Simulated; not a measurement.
# Ba4Y2Cu6O14, r2SCAN: a self-consistent calculation at fixed positions

Program: an electronic-structure code (development build), plane waves with its own PAW datasets. The cell is strained, with displaced atoms. It was generated, and needn't be a real material.

## Input

Lengths are in Å, energies in eV and positions fractional. Keys for the starting density, mixing and convergence are left out.

```yaml
crystal:
  lattice:
    - [7.814284, -0.002922, 0.016092]
    - [-0.001487, 3.898129, 0.059464]
    - [3.931685, 0.176754, 11.576039]
  atoms:
    - { symbol: Ba, position: [0.176355, 0.533395, 0.18233] }
    - { symbol: Ba, position: [0.655703, 0.528321, 0.171594] }
    - { symbol: Ba, position: [0.359672, 0.514078, 0.816538] }
    - { symbol: Ba, position: [0.814913, 0.527364, 0.809404] }
    - { symbol: "Y", position: [0.995874, 0.496319, 0.497353] }
    - { symbol: "Y", position: [0.48156, 0.488931, 0.499628] }
    - { symbol: Cu, position: [0.009305, 0.956643, 0.984894] }
    - { symbol: Cu, position: [0.499228, 0.996345, 0.98723] }
    - { symbol: Cu, position: [0.322535, 0.967702, 0.33568] }
    - { symbol: Cu, position: [0.812029, 0.985224, 0.348799] }
    - { symbol: Cu, position: [0.141238, 0.962944, 0.641368] }
    - { symbol: Cu, position: [0.658349, 0.02456, 0.646984] }
    - { symbol: O, position: [0.446834, 0.949296, 0.152951] }
    - { symbol: O, position: [0.931695, 0.967963, 0.176809] }
    - { symbol: O, position: [0.091982, 0.928018, 0.853691] }
    - { symbol: O, position: [0.526946, 0.031123, 0.855777] }
    - { symbol: O, position: [0.048195, 0.986181, 0.3908] }
    - { symbol: O, position: [0.578647, 0.954, 0.379068] }
    - { symbol: O, position: [0.437835, 0.960062, 0.624544] }
    - { symbol: O, position: [0.929612, 0.976368, 0.640803] }
    - { symbol: O, position: [0.292611, 0.488282, 0.369794] }
    - { symbol: O, position: [0.773003, 0.473173, 0.392128] }
    - { symbol: O, position: [0.182698, 0.549385, 0.62015] }
    - { symbol: O, position: [0.661562, 0.50066, 0.628728] }
    - { symbol: O, position: [0.992269, 0.473253, 0.987759] }
    - { symbol: O, position: [0.496453, 0.576536, 0.00642] }
kpoints:
  mp_grid: { grid: [3, 5, 2], shift: [0.0, 0.0, 0.0] }
magnetization:
  spin_polarized: false
scf:
  occupations: { method: fermi_dirac, width: 0.0269 }
  lower_state_search: "off"
hamiltonian:
  pseudopotentials: { kind: paw }
  xc: r2scan
basis:
  ecutwfc: 500
```

## Result

- Free energy: -79333.9910 eV per cell, -3051.3073 eV per atom (its zero depends on the PAW datasets)
- Energy extrapolated to zero smearing: -79333.9786 eV per cell
- Valence electrons: 260
- k-points at the start of the run: 16
- Spin: not polarised

Electrons near each atom are the smooth valence density's integral over a sphere (radii in Å: Ba 1.40, Y 1.40, Cu 1.40, O 0.95). The spheres may overlap, only waves up to 11 Å⁻¹ are summed, and the values aren't ionic charges.

| Atom | Electrons |
|---|---|
| Ba 1 | 7.41 |
| Ba 2 | 7.44 |
| Ba 3 | 7.50 |
| Ba 4 | 7.42 |
| Y 5 | 8.86 |
| Y 6 | 8.92 |
| Cu 7 | 20.09 |
| Cu 8 | 20.83 |
| Cu 9 | 18.85 |
| Cu 10 | 19.38 |
| Cu 11 | 20.10 |
| Cu 12 | 19.17 |
| O 13 | 5.72 |
| O 14 | 5.62 |
| O 15 | 5.90 |
| O 16 | 5.96 |
| O 17 | 5.70 |
| O 18 | 5.74 |
| O 19 | 5.69 |
| O 20 | 5.84 |
| O 21 | 5.72 |
| O 22 | 5.68 |
| O 23 | 5.81 |
| O 24 | 5.72 |
| O 25 | 5.61 |
| O 26 | 5.78 |

Long-wave Fourier components of the smooth valence density, as the integral over the cell of the density times exp(-iG·r), in electrons:

| h k l | d, Å | Re | Im |
|---|---|---|---|
| 0 0 1 | 11.564 | -20.4 | 2.30 |
| 1 0 1 | 7.412 | -4.39 | -2.33 |
| 1 0 0 | 7.394 | -4.52 | -0.18 |
| 0 0 2 | 5.782 | 14.4 | 4.55 |
| 1 0 2 | 5.500 | 2.34 | -0.68 |
| 1 0 -1 | 5.476 | -2.53 | -5.05 |
| 1 0 3 | 3.988 | 10.0 | 4.68 |
| 1 0 -2 | 3.973 | 1.08 | -0.55 |
| 2 0 1 | 3.907 | 88.8 | 20.3 |
| 0 1 0 | 3.897 | 70.0 | 22.9 |
| 0 0 3 | 3.855 | 75.5 | 15.1 |
| 0 1 1 | 3.728 | 3.69 | 4.04 |
| 2 0 2 | 3.706 | 16.4 | -11.6 |
| 2 0 0 | 3.697 | 28.0 | -8.68 |

This state isn't known to be the ground state.
